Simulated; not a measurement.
# Pd2YPBO4, PBE: a self-consistent calculation at fixed positions

Program: an electronic-structure code (development build), plane waves with its own PAW datasets. The cell is a stack of two films. It was generated, and needn't be a real material.

## Input

Lengths are in Å, energies in eV and positions fractional. Keys for the starting density, mixing and convergence are left out.

```yaml
crystal:
  lattice:
    - [4.142748, 0.020004, -0.056962]
    - [-2.093536, -4.614509, 0.00582]
    - [-0.107679, 0.038666, 7.933591]
  atoms:
    - { symbol: Pd, position: [0.361535, 0.280429, 0.123792] }
    - { symbol: Pd, position: [0.78111, 0.13643, 0.392003] }
    - { symbol: "Y", position: [0.073873, 0.685486, 0.261624] }
    - { symbol: P, position: [0.842654, 0.708849, 0.915923] }
    - { symbol: B, position: [0.888276, 0.777348, 0.617774] }
    - { symbol: O, position: [0.146493, 0.043396, 0.971648] }
    - { symbol: O, position: [0.003216, 0.443551, 0.922367] }
    - { symbol: O, position: [0.728197, 0.753572, 0.75866] }
    - { symbol: O, position: [0.231765, 0.99461, 0.617371] }
kpoints:
  mp_grid: { grid: [5, 4, 3], shift: [0.5, 0.0, 0.5] }
magnetization:
  spin_polarized: false
scf:
  occupations: { method: fermi_dirac }
  lower_state_search: "off"
hamiltonian:
  pseudopotentials: { kind: paw }
  xc: pbe
basis:
  ecutwfc: 420
```

## Result

- Free energy: -20969.6313 eV per cell, -2329.9590 eV per atom (its zero depends on the PAW datasets)
- Energy extrapolated to zero smearing: -20969.5558 eV per cell
- Valence electrons: 79
- k-points at the start of the run: 31
- Spin: not polarised

Electrons near each atom are the smooth valence density's integral over a sphere (radii in Å: Pd 1.40, Y 1.40, P 1.39, B 1.15, O 0.95). The spheres may overlap, only waves up to 11 Å⁻¹ are summed, and the values aren't ionic charges.

| Atom | Electrons |
|---|---|
| Pd 1 | 17.98 |
| Pd 2 | 17.06 |
| Y 3 | 8.78 |
| P 4 | 7.91 |
| B 5 | 4.55 |
| O 6 | 5.97 |
| O 7 | 5.59 |
| O 8 | 6.30 |
| O 9 | 5.65 |

Long-wave Fourier components of the smooth valence density, as its integral over the cell times exp(-iG·r), in electrons:

| h k l | d, Å | Re | Im |
|---|---|---|---|
| 0 0 1 | 7.931 | 6.70 | -14.6 |
| 0 1 0 | 4.604 | 8.99 | -11.8 |
| 0 1 -1 | 3.999 | 3.59 | -4.67 |
| 0 0 2 | 3.966 | 0.80 | 2.70 |
| 0 1 1 | 3.965 | -29.1 | -2.95 |
| 1 -1 0 | 3.791 | 5.93 | -8.31 |
| 1 0 0 | 3.763 | 10.1 | -0.91 |
| 1 -1 -1 | 3.449 | 12.8 | -16.9 |
| 1 0 -1 | 3.439 | 2.34 | -18.3 |
| 1 -1 1 | 3.393 | 15.9 | -3.64 |
| 1 0 1 | 3.362 | -4.96 | -12.8 |
| 0 1 -2 | 3.020 | 7.50 | -14.5 |
| 0 1 2 | 2.990 | 3.06 | -9.46 |
| 1 0 -2 | 2.770 | 24.1 | -16.0 |

This state isn't known to be the ground state.
